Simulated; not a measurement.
# MoF2, PBE: a self-consistent calculation at fixed positions

Program: an electronic-structure code (development build), plane waves with its own PAW datasets. The system is an isolated atom, molecule or cluster in a periodic box.

## Input

Lengths are in Å, energies in eV and positions fractional. Keys for the starting density, mixing and convergence are left out.

```yaml
crystal:
  lattice:
    - [14.873133, 0.0, 0.0]
    - [0.0, 14.873133, 0.0]
    - [0.0, 0.0, 14.873133]
  atoms:
    - { symbol: Mo, position: [0.5, 0.5, 0.5] }
    - { symbol: F, position: [0.631820843, 0.5, 0.5] }
    - { symbol: F, position: [0.368179157, 0.5, 0.5] }
kpoints:
  mp_grid: { grid: [1, 1, 1], shift: [0.0, 0.0, 0.0] }
magnetization:
  spin_polarized: false
scf:
  occupations: { method: gaussian, width: 0.1591 }
  lower_state_search: "off"
hamiltonian:
  pseudopotentials: { kind: paw }
  xc: pbe
basis:
  ecutwfc: 420
```

## Result

- Free energy: -6567.5170 eV per cell, -2189.1723 eV per atom (its zero depends on the PAW datasets)
- Energy extrapolated to zero smearing: -6567.3991 eV per cell
- Valence electrons: 28
- k-points at the start of the run: 1
- Spin: not polarised

Electrons near each atom are the smooth valence density's integral over a sphere (radii in Å: Mo 1.40, F 0.96). The spheres may overlap, only waves up to 11 Å⁻¹ are summed, and the values aren't ionic charges.

| Atom | Electrons |
|---|---|
| Mo 1 | 12.36 |
| F 2 | 6.63 |
| F 3 | 6.63 |

Long-wave Fourier components of the smooth valence density, as its integral over the cell times exp(-iG·r), in electrons:

| h k l | d, Å | Re | Im |
|---|---|---|---|
| 0 0 1 | 14.873 | -27.4 | 0.00 |
| 0 1 0 | 14.873 | -27.4 | 0.00 |
| 1 0 0 | 14.873 | -22.8 | 0.00 |
| 0 1 1 | 10.517 | 26.9 | 0.00 |
| 0 1 -1 | 10.517 | 26.9 | 0.00 |
| 1 0 1 | 10.517 | 22.3 | 0.00 |
| 1 0 -1 | 10.517 | 22.3 | 0.00 |
| 1 1 0 | 10.517 | 22.3 | 0.00 |
| 1 -1 0 | 10.517 | 22.3 | 0.00 |
| 1 1 1 | 8.587 | -21.9 | 0.00 |
| 1 1 -1 | 8.587 | -21.9 | 0.00 |
| 1 -1 1 | 8.587 | -21.9 | 0.00 |
| 1 -1 -1 | 8.587 | -21.9 | 0.00 |
| 0 0 2 | 7.437 | 25.9 | 0.00 |

This state isn't known to be the ground state.
